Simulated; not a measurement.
# ZrGa2Cl6, a composed functional: a self-consistent calculation at fixed positions

Program: an electronic-structure code (development build), plane waves with its own PAW datasets. The cell is a slab in vacuum. It was generated, and needn't be a real material.

## Input

Lengths are in Å, energies in eV and positions fractional. Keys for the starting density, mixing and convergence are left out.

```yaml
crystal:
  lattice:
    - [6.662189, 0.0, 0.0]
    - [3.280399, -5.809711, 0.0]
    - [0.0, 0.0, 19.88342973]
  atoms:
    - { symbol: Zr, position: [0.177909, 0.171273, 0.50343002] }
    - { symbol: Ga, position: [0.505647, 0.508101, 0.57250836] }
    - { symbol: Ga, position: [0.833719, 0.830314, 0.42749164] }
    - { symbol: Cl, position: [0.316743, 0.336575, 0.43859484] }
    - { symbol: Cl, position: [0.480733, 0.001624, 0.5659437] }
    - { symbol: Cl, position: [0.015276, 0.016577, 0.56279764] }
    - { symbol: Cl, position: [0.840789, 0.31984, 0.43576699] }
    - { symbol: Cl, position: [0.002505, 0.489524, 0.56371974] }
    - { symbol: Cl, position: [0.315927, 0.868903, 0.4436093] }
kpoints:
  mp_grid: { grid: [3, 3, 1], shift: [0.5, 0.5, 0.0] }
magnetization:
  spin_polarized: false
scf:
  occupations: { method: fermi_dirac, width: 0.0206 }
  lower_state_search: "off"
hamiltonian:
  pseudopotentials: { kind: paw }
  xc: { exchange: slater, correlation: pbe }
efield:
  axis: 3
  dipole_correction: true
  amplitude: -0.134
basis:
  ecutwfc: 420
```

## Result

- Free energy: -17539.2376 eV per cell, -1948.8042 eV per atom (its zero depends on the PAW datasets)
- Energy extrapolated to zero smearing: -17539.2376 eV per cell
- Valence electrons: 80
- k-points at the start of the run: 5
- Spin: not polarised

Electrons near each atom are the smooth valence density's integral over a sphere (radii in Å: Zr 1.40, Ga 1.40, Cl 1.28). The spheres may overlap, only waves up to 11 Å⁻¹ are summed, and the values aren't ionic charges.

| Atom | Electrons |
|---|---|
| Zr 1 | 11.39 |
| Ga 2 | 11.36 |
| Ga 3 | 11.35 |
| Cl 4 | 6.33 |
| Cl 5 | 6.35 |
| Cl 6 | 6.35 |
| Cl 7 | 6.22 |
| Cl 8 | 6.31 |
| Cl 9 | 6.39 |

Long-wave Fourier components of the smooth valence density, as its integral over the cell times exp(-iG·r), in electrons:

| h k l | d, Å | Re | Im |
|---|---|---|---|
| 0 0 1 | 19.883 | -73.1 | 0.70 |
| 0 0 2 | 9.942 | 54.2 | -1.13 |
| 0 0 3 | 6.628 | -28.9 | 1.15 |
| 0 1 0 | 5.810 | 3.00 | -5.10 |
| 1 0 0 | 5.801 | 2.93 | -5.54 |
| 1 1 0 | 5.758 | -3.89 | -6.72 |
| 0 1 1 | 5.577 | -1.05 | 1.25 |
| 0 1 -1 | 5.577 | -5.34 | 9.48 |
| 1 0 1 | 5.569 | -0.16 | 1.33 |
| 1 0 -1 | 5.569 | -5.91 | 10.6 |
| 1 1 1 | 5.531 | 7.56 | 11.0 |
| 1 1 -1 | 5.531 | 0.39 | 2.74 |
| 0 1 2 | 5.016 | -0.14 | 1.18 |
| 0 1 -2 | 5.016 | 7.54 | -13.4 |

This state isn't known to be the ground state.
